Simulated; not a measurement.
# Mo4As8, PBE: a self-consistent calculation at fixed positions

Program: an electronic-structure code (development build), plane waves with its own PAW datasets. The cell is a slab in vacuum. It was generated, and needn't be a real material.

## Input

Lengths are in Å, energies in eV and positions fractional. Keys for the starting density, mixing and convergence are left out.

```yaml
crystal:
  lattice:
    - [6.700943, 0.0, 0.0]
    - [0.55893, 3.270987, 0.0]
    - [0.0, 0.0, 20.443646]
  atoms:
    - { symbol: Mo, position: [0.66555, 0.632417, 0.083961] }
    - { symbol: Mo, position: [0.623428, 0.12094, 0.298166] }
    - { symbol: Mo, position: [0.234658, 0.853042, 0.130579] }
    - { symbol: Mo, position: [0.191254, 0.339367, 0.348526] }
    - { symbol: As, position: [0.963473, 0.038688, 0.053707] }
    - { symbol: As, position: [0.884399, 0.531093, 0.266359] }
    - { symbol: As, position: [0.980035, 0.51309, 0.161921] }
    - { symbol: As, position: [0.907109, 0.964465, 0.37283] }
    - { symbol: As, position: [0.543995, 0.208461, 0.169734] }
    - { symbol: As, position: [0.492202, 0.658976, 0.386361] }
    - { symbol: As, position: [0.401695, 0.277082, 0.037242] }
    - { symbol: As, position: [0.307546, 0.762759, 0.260927] }
kpoints:
  mp_grid: { grid: [3, 6, 1], shift: [0.5, 0.0, 0.0] }
magnetization:
  spin_polarized: false
scf:
  occupations: { method: fermi_dirac }
  lower_state_search: "off"
hamiltonian:
  pseudopotentials: { kind: paw }
  xc: pbe
basis:
  ecutwfc: 420
```

## Result

- Free energy: -58672.3290 eV per cell, -4889.3608 eV per atom (its zero depends on the PAW datasets)
- Energy extrapolated to zero smearing: -58672.2190 eV per cell
- Valence electrons: 176
- k-points at the start of the run: 10
- Spin: not polarised

Electrons near each atom are the smooth valence density's integral over a sphere (radii in Å: Mo 1.40, As 1.40). The spheres may overlap, only waves up to 11 Å⁻¹ are summed, and the values aren't ionic charges.

| Atom | Electrons |
|---|---|
| Mo 1 | 12.86 |
| Mo 2 | 12.99 |
| Mo 3 | 12.98 |
| Mo 4 | 12.83 |
| As 5 | 14.19 |
| As 6 | 14.57 |
| As 7 | 14.66 |
| As 8 | 14.29 |
| As 9 | 14.30 |
| As 10 | 14.15 |
| As 11 | 14.11 |
| As 12 | 14.28 |

Long-wave Fourier components of the smooth valence density, as its integral over the cell times exp(-iG·r), in electrons:

| h k l | d, Å | Re | Im |
|---|---|---|---|
| 0 0 1 | 20.444 | 28.5 | -125 |
| 0 0 2 | 10.222 | -26.3 | -11.6 |
| 0 0 3 | 6.814 | 26.6 | -31.1 |
| 1 0 0 | 6.605 | -3.65 | -0.68 |
| 1 0 1 | 6.285 | 0.14 | -1.46 |
| 1 0 -1 | 6.285 | -0.78 | -2.60 |
| 1 0 2 | 5.548 | -4.37 | -2.72 |
| 1 0 -2 | 5.548 | -2.38 | 0.39 |
| 0 0 4 | 5.111 | -25.5 | -32.1 |
| 1 0 3 | 4.743 | -1.41 | 1.82 |
| 1 0 -3 | 4.743 | -2.36 | -1.08 |
| 0 0 5 | 4.089 | -1.89 | 3.26 |
| 1 0 4 | 4.042 | -0.30 | -1.86 |
| 1 0 -4 | 4.042 | -6.53 | 1.66 |

This state isn't known to be the ground state.
